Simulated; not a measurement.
# K2As2Sn2, a composed functional: a self-consistent calculation at fixed positions

Program: an electronic-structure code (development build), plane waves with its own PAW datasets. The cell matches entry 1540290 of the Crystallography Open Database, at 0.986 times its volume per atom.

## Input

Lengths are in Å, energies in eV and positions fractional. Keys for the starting density, mixing and convergence are left out.

```yaml
crystal:
  lattice:
    - [4.08424, 0.0, 0.0]
    - [-2.04212, 3.53706, 0.0]
    - [0.0, 0.0, 12.785645]
  atoms:
    - { symbol: K, position: [0.3333, 0.6667, 0.0] }
    - { symbol: K, position: [0.6666, 0.3333, 0.5] }
    - { symbol: As, position: [0.3333, 0.6667, 0.6709] }
    - { symbol: As, position: [0.6666, 0.3333, 0.1709] }
    - { symbol: Sn, position: [0.0, 0.0, 0.2742] }
    - { symbol: Sn, position: [0.0, 0.0, 0.7742] }
kpoints:
  mp_grid: { grid: [5, 5, 2], shift: [0.0, 0.0, 0.5] }
magnetization:
  spin_polarized: false
scf:
  occupations: { method: fermi_dirac }
  lower_state_search: "off"
hamiltonian:
  pseudopotentials: { kind: paw }
  xc: { exchange: { rpw86: 0.77, pbe: 0.23 }, correlation: lyp }
basis:
  ecutwfc: 420
```

## Result

- Free energy: -24987.3420 eV per cell, -4164.5570 eV per atom (its zero depends on the PAW datasets)
- Energy extrapolated to zero smearing: -24987.3415 eV per cell
- Valence electrons: 76
- k-points at the start of the run: 15
- Spin: not polarised

Electrons near each atom are the smooth valence density's integral over a sphere (radii in Å: K 1.40, As 1.40, Sn 1.40). The spheres may overlap, only waves up to 11 Å⁻¹ are summed, and the values aren't ionic charges.

| Atom | Electrons |
|---|---|
| K 1 | 7.87 |
| K 2 | 7.87 |
| As 3 | 14.14 |
| As 4 | 14.14 |
| Sn 5 | 12.28 |
| Sn 6 | 12.28 |

Long-wave Fourier components of the smooth valence density, as its integral over the cell times exp(-iG·r), in electrons:

| h k l | d, Å | Re | Im |
|---|---|---|---|
| 0 0 2 | 6.393 | -22.8 | -15.5 |
| 0 1 0 | 3.537 | 1.72 | 0.00 |
| 1 0 0 | 3.537 | 1.71 | -0.01 |
| 1 -1 0 | 3.537 | 1.71 | -0.01 |
| 0 1 1 | 3.409 | -16.8 | 0.61 |
| 0 1 -1 | 3.409 | 16.8 | 0.61 |
| 1 0 1 | 3.409 | 16.8 | -0.61 |
| 1 0 -1 | 3.409 | -16.8 | -0.62 |
| 1 -1 1 | 3.409 | -16.8 | 0.61 |
| 1 -1 -1 | 3.409 | 16.8 | 0.62 |
| 0 0 4 | 3.196 | 15.9 | 9.25 |
| 0 1 2 | 3.095 | -15.6 | 13.9 |
| 0 1 -2 | 3.095 | -15.6 | -13.9 |
| 1 0 2 | 3.095 | -15.6 | 13.9 |

This state isn't known to be the ground state.
